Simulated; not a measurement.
# Co3S2Sn2, r2SCAN: a self-consistent calculation at fixed positions

Program: an electronic-structure code (development build), plane waves with its own PAW datasets. The cell is strained, with displaced atoms. It was generated, and needn't be a real material.

## Input

Lengths are in Å, energies in eV and positions fractional. Keys for the starting density, mixing and convergence are left out.

```yaml
crystal:
  lattice:
    - [2.610243, 4.69798, 0.047131]
    - [-2.822974, 4.8208, 0.028348]
    - [0.086252, -3.137329, 4.440428]
  atoms:
    - { symbol: Co, position: [0.011308, 0.007048, 0.494908] }
    - { symbol: Co, position: [0.531733, 0.037612, 0.532204] }
    - { symbol: Co, position: [0.974902, 0.514565, 0.476994] }
    - { symbol: S, position: [0.27409, 0.343314, 0.869882] }
    - { symbol: S, position: [0.73877, 0.699156, 0.147071] }
    - { symbol: Sn, position: [0.49482, 0.499606, 0.513588] }
    - { symbol: Sn, position: [0.065186, 0.973964, 0.993921] }
kpoints:
  mp_grid: { grid: [4, 4, 4], shift: [0.0, 0.5, 0.0] }
magnetization:
  spin_polarized: false
scf:
  occupations: { method: fermi_dirac }
  lower_state_search: "off"
hamiltonian:
  pseudopotentials: { kind: paw }
  xc: r2scan
basis:
  ecutwfc: 500
```

## Result

- Free energy: -29284.3439 eV per cell, -4183.4777 eV per atom (its zero depends on the PAW datasets)
- Energy extrapolated to zero smearing: -29284.2595 eV per cell
- Valence electrons: 91
- k-points at the start of the run: 32
- Spin: not polarised

Electrons near each atom are the smooth valence density's integral over a sphere (radii in Å: Co 1.39, S 1.32, Sn 1.40). The spheres may overlap, only waves up to 11 Å⁻¹ are summed, and the values aren't ionic charges.

| Atom | Electrons |
|---|---|
| Co 1 | 16.79 |
| Co 2 | 16.88 |
| Co 3 | 17.12 |
| S 4 | 5.43 |
| S 5 | 5.60 |
| Sn 6 | 12.27 |
| Sn 7 | 12.18 |

Long-wave Fourier components of the smooth valence density, as its integral over the cell times exp(-iG·r), in electrons:

| h k l | d, Å | Re | Im |
|---|---|---|---|
| 0 1 0 | 4.528 | 10.7 | -0.61 |
| 0 0 1 | 4.465 | -38.4 | 1.39 |
| 1 1 -1 | 4.459 | 12.9 | -6.47 |
| 1 0 0 | 4.392 | 12.9 | -0.27 |
| 1 1 0 | 3.907 | 0.43 | 2.45 |
| 0 1 -1 | 3.903 | -1.97 | 0.86 |
| 1 0 -1 | 3.781 | -1.48 | -1.80 |
| 1 2 -1 | 2.793 | 6.09 | -2.24 |
| 0 1 1 | 2.750 | 5.67 | 6.46 |
| 1 0 1 | 2.731 | 4.93 | -11.2 |
| 1 1 -2 | 2.717 | 5.27 | -0.02 |
| 1 -1 0 | 2.715 | 5.97 | -7.20 |
| 2 1 -1 | 2.686 | 6.43 | 4.25 |
| 1 2 0 | 2.379 | 15.8 | 3.23 |

This state isn't known to be the ground state.
